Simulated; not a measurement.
# Bi4P4Na2In2, r2SCAN with spin-orbit coupling: a self-consistent calculation at fixed positions

Program: an electronic-structure code (development build), plane waves with its own PAW datasets. The cell is a known structure type with other elements put in, at an estimated volume. It was generated, and needn't be a real material.

## Input

Lengths are in Å, energies in eV and positions fractional. Keys for the starting density, mixing and convergence are left out.

```yaml
crystal:
  lattice:
    - [0.0, 0.0, 6.476393]
    - [6.497503, 0.0, 0.0]
    - [3.248751, 7.278454, -3.238197]
  atoms:
    - { symbol: Bi, position: [0.82266, 0.41528, 0.64532] }
    - { symbol: Bi, position: [0.17734, 0.58472, 0.35468] }
    - { symbol: Bi, position: [0.67734, 0.0606, 0.35468] }
    - { symbol: Bi, position: [0.32266, 0.9394, 0.64532] }
    - { symbol: P, position: [0.59868, 0.6155, 0.19736] }
    - { symbol: P, position: [0.40132, 0.3845, 0.80264] }
    - { symbol: P, position: [0.90132, 0.81286, 0.80264] }
    - { symbol: P, position: [0.09868, 0.18714, 0.19736] }
    - { symbol: Na, position: [0.25, 0.0, 0.0] }
    - { symbol: Na, position: [0.75, 0.0, 0.0] }
    - { symbol: In, position: [0.75, 0.5, 0.0] }
    - { symbol: In, position: [0.25, 0.5, 0.0] }
kpoints:
  mp_grid: { grid: [3, 3, 3], shift: [0.0, 0.0, 0.5] }
magnetization:
  noncollinear: true
  spin_orbit: true
scf:
  occupations: { method: fermi_dirac }
hamiltonian:
  pseudopotentials: { kind: paw_fr }
  xc: r2scan
basis:
  ecutwfc: 500
```

## Result

- Free energy: -66724.7111 eV per cell, -5560.3926 eV per atom (its zero depends on the PAW datasets)
- Energy extrapolated to zero smearing: -66724.6126 eV per cell
- Valence electrons: 124
- k-points at the start of the run: 27 (the crystal's symmetry wasn't imposed)
- Spin: spinor wavefunctions, with every site's spin moment under 0.01 μB

Electrons near each atom are the smooth valence density's integral over a sphere (radii in Å: Bi 1.40, P 1.39, Na 1.40, In 1.40). The spheres may overlap, only waves up to 11 Å⁻¹ are summed, and the values aren't ionic charges.

| Atom | Electrons |
|---|---|
| Bi 1 | 12.73 |
| Bi 2 | 12.73 |
| Bi 3 | 12.73 |
| Bi 4 | 12.73 |
| P 5 | 4.37 |
| P 6 | 4.37 |
| P 7 | 4.37 |
| P 8 | 4.37 |
| Na 9 | 8.38 |
| Na 10 | 8.38 |
| In 11 | 11.63 |
| In 12 | 11.63 |

Long-wave Fourier components of the smooth valence density, as its integral over the cell times exp(-iG·r), in electrons:

| h k l | d, Å | Re | Im |
|---|---|---|---|
| 0 0 1 | 7.279 | 13.2 | 0.00 |
| 0 1 0 | 5.933 | -7.02 | 0.00 |
| 0 1 1 | 5.933 | -7.02 | 0.00 |
| 0 1 -1 | 3.888 | -5.85 | 0.00 |
| 0 1 2 | 3.888 | -5.85 | 0.00 |
| 1 1 -1 | 3.881 | -21.1 | 0.00 |
| 1 -1 -2 | 3.881 | 21.1 | 0.00 |
| 1 -1 0 | 3.881 | -21.1 | 0.00 |
| 1 1 1 | 3.881 | 21.1 | 0.00 |
| 0 0 2 | 3.639 | 14.3 | 0.00 |
| 0 2 1 | 3.249 | -11.6 | 0.00 |
| 2 0 -1 | 3.238 | 12.7 | 0.00 |
| 0 2 0 | 2.967 | 44.9 | 0.00 |
| 0 2 2 | 2.967 | 44.9 | 0.00 |

This state isn't known to be the ground state.
